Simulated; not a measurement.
# PbTmPd, a composed functional: a self-consistent calculation at fixed positions

Program: an electronic-structure code (development build), plane waves with its own PAW datasets. The cell is a known structure type with other elements put in, then strained and with its atoms displaced. It was generated, and needn't be a real material.

## Input

Lengths are in Å, energies in eV and positions fractional. Keys for the starting density, mixing and convergence are left out.

```yaml
crystal:
  lattice:
    - [-0.044941, 3.293432, 3.327336]
    - [3.215746, -0.015871, 3.298266]
    - [3.207878, 3.256493, -0.008003]
  atoms:
    - { symbol: Pb, position: [0.993007, 0.008404, 0.023431] }
    - { symbol: Tm, position: [0.478095, 0.488809, 0.509315] }
    - { symbol: Pd, position: [0.245039, 0.270791, 0.216531] }
kpoints:
  mp_grid: { grid: [5, 5, 5], shift: [0.0, 0.0, 0.0] }
magnetization:
  spin_polarized: false
scf:
  occupations: { method: fermi_dirac }
  lower_state_search: standard
hamiltonian:
  pseudopotentials: { kind: paw }
  xc: { exchange: r2scan, correlation: pbe }
basis:
  ecutwfc: 500
```

## Result

- Free energy: -31825.7700 eV per cell, -10608.5900 eV per atom (its zero depends on the PAW datasets)
- Energy extrapolated to zero smearing: -31825.5979 eV per cell
- Valence electrons: 55
- k-points at the start of the run: 63
- Spin: not polarised

Electrons near each atom are the smooth valence density's integral over a sphere (radii in Å: Pb 1.40, Tm 1.40, Pd 1.40). The spheres may overlap, only waves up to 11 Å⁻¹ are summed, and the values aren't ionic charges.

| Atom | Electrons |
|---|---|
| Pb 1 | 12.20 |
| Tm 2 | 20.91 |
| Pd 3 | 17.54 |

Long-wave Fourier components of the smooth valence density, as its integral over the cell times exp(-iG·r), in electrons:

| h k l | d, Å | Re | Im |
|---|---|---|---|
| 1 0 0 | 3.827 | -7.87 | -15.7 |
| 0 1 0 | 3.783 | -10.2 | -15.2 |
| 0 0 1 | 3.770 | -5.62 | -13.6 |
| 1 1 1 | 3.757 | -9.85 | 9.44 |
| 1 1 0 | 3.317 | 12.0 | 4.61 |
| 1 0 1 | 3.283 | 12.5 | -2.52 |
| 0 1 1 | 3.234 | 12.0 | -2.39 |
| 2 1 1 | 2.340 | 27.3 | 4.47 |
| 1 0 -1 | 2.329 | 27.3 | 2.01 |
| 0 1 -1 | 2.326 | 27.1 | -0.81 |
| 1 -1 0 | 2.322 | 27.6 | 2.87 |
| 1 2 1 | 2.303 | 27.1 | 1.60 |
| 1 1 2 | 2.285 | 26.5 | 2.41 |
| 2 1 0 | 2.006 | -6.21 | 3.54 |

This state isn't known to be the ground state.
